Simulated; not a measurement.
# HgFe2I4, LDA: a self-consistent calculation at fixed positions

Program: an electronic-structure code (development build), plane waves with its own PAW datasets. The cell is a known structure type with other elements put in, at an estimated volume. It was generated, and needn't be a real material.

## Input

Lengths are in Å, energies in eV and positions fractional. Keys for the starting density, mixing and convergence are left out.

```yaml
crystal:
  lattice:
    - [6.01000968, 0.0, 0.0]
    - [0.0, 6.01000968, 0.0]
    - [0.0, 0.0, 6.06437652]
  atoms:
    - { symbol: Hg, position: [0.0, 0.0, 0.0] }
    - { symbol: Fe, position: [0.0, 0.5, 0.5] }
    - { symbol: Fe, position: [0.5, 0.0, 0.5] }
    - { symbol: I, position: [0.255, 0.255, 0.275] }
    - { symbol: I, position: [0.255, 0.745, 0.725] }
    - { symbol: I, position: [0.745, 0.745, 0.275] }
    - { symbol: I, position: [0.745, 0.255, 0.725] }
kpoints:
  mp_grid: { grid: [3, 3, 3], shift: [0.0, 0.0, 0.0] }
magnetization:
  spin_polarized: false
scf:
  occupations: { method: fermi_dirac }
  lower_state_search: "off"
hamiltonian:
  pseudopotentials: { kind: paw }
  xc: lda
basis:
  ecutwfc: 420
```

## Result

- Free energy: -51782.8689 eV per cell, -7397.5527 eV per atom (its zero depends on the PAW datasets)
- Energy extrapolated to zero smearing: -51782.6879 eV per cell
- Valence electrons: 120
- k-points at the start of the run: 6
- Spin: not polarised

Electrons near each atom are the smooth valence density's integral over a sphere (radii in Å: Hg 1.40, Fe 1.40, I 1.40). The spheres may overlap, only waves up to 11 Å⁻¹ are summed, and the values aren't ionic charges.

| Atom | Electrons |
|---|---|
| Hg 1 | 18.72 |
| Fe 2 | 15.68 |
| Fe 3 | 15.68 |
| I 4 | 15.16 |
| I 5 | 15.16 |
| I 6 | 15.16 |
| I 7 | 15.16 |

Long-wave Fourier components of the smooth valence density, as its integral over the cell times exp(-iG·r), in electrons:

| h k l | d, Å | Re | Im |
|---|---|---|---|
| 0 0 1 | 6.064 | -20.8 | 0.00 |
| 0 1 0 | 6.010 | 15.7 | 0.00 |
| 1 0 0 | 6.010 | 15.7 | 0.00 |
| 0 1 1 | 4.269 | 15.8 | 0.00 |
| 0 1 -1 | 4.269 | 15.8 | 0.00 |
| 1 0 1 | 4.269 | 15.8 | 0.00 |
| 1 0 -1 | 4.269 | 15.8 | 0.00 |
| 1 1 0 | 4.250 | -11.1 | 0.00 |
| 1 -1 0 | 4.250 | -11.1 | 0.00 |
| 1 1 1 | 3.480 | 38.7 | 44.6 |
| 1 1 -1 | 3.480 | 38.7 | -44.6 |
| 1 -1 1 | 3.480 | 38.7 | -44.6 |
| 1 -1 -1 | 3.480 | 38.7 | 44.6 |
| 0 0 2 | 3.032 | -3.07 | 0.00 |

This state isn't known to be the ground state.
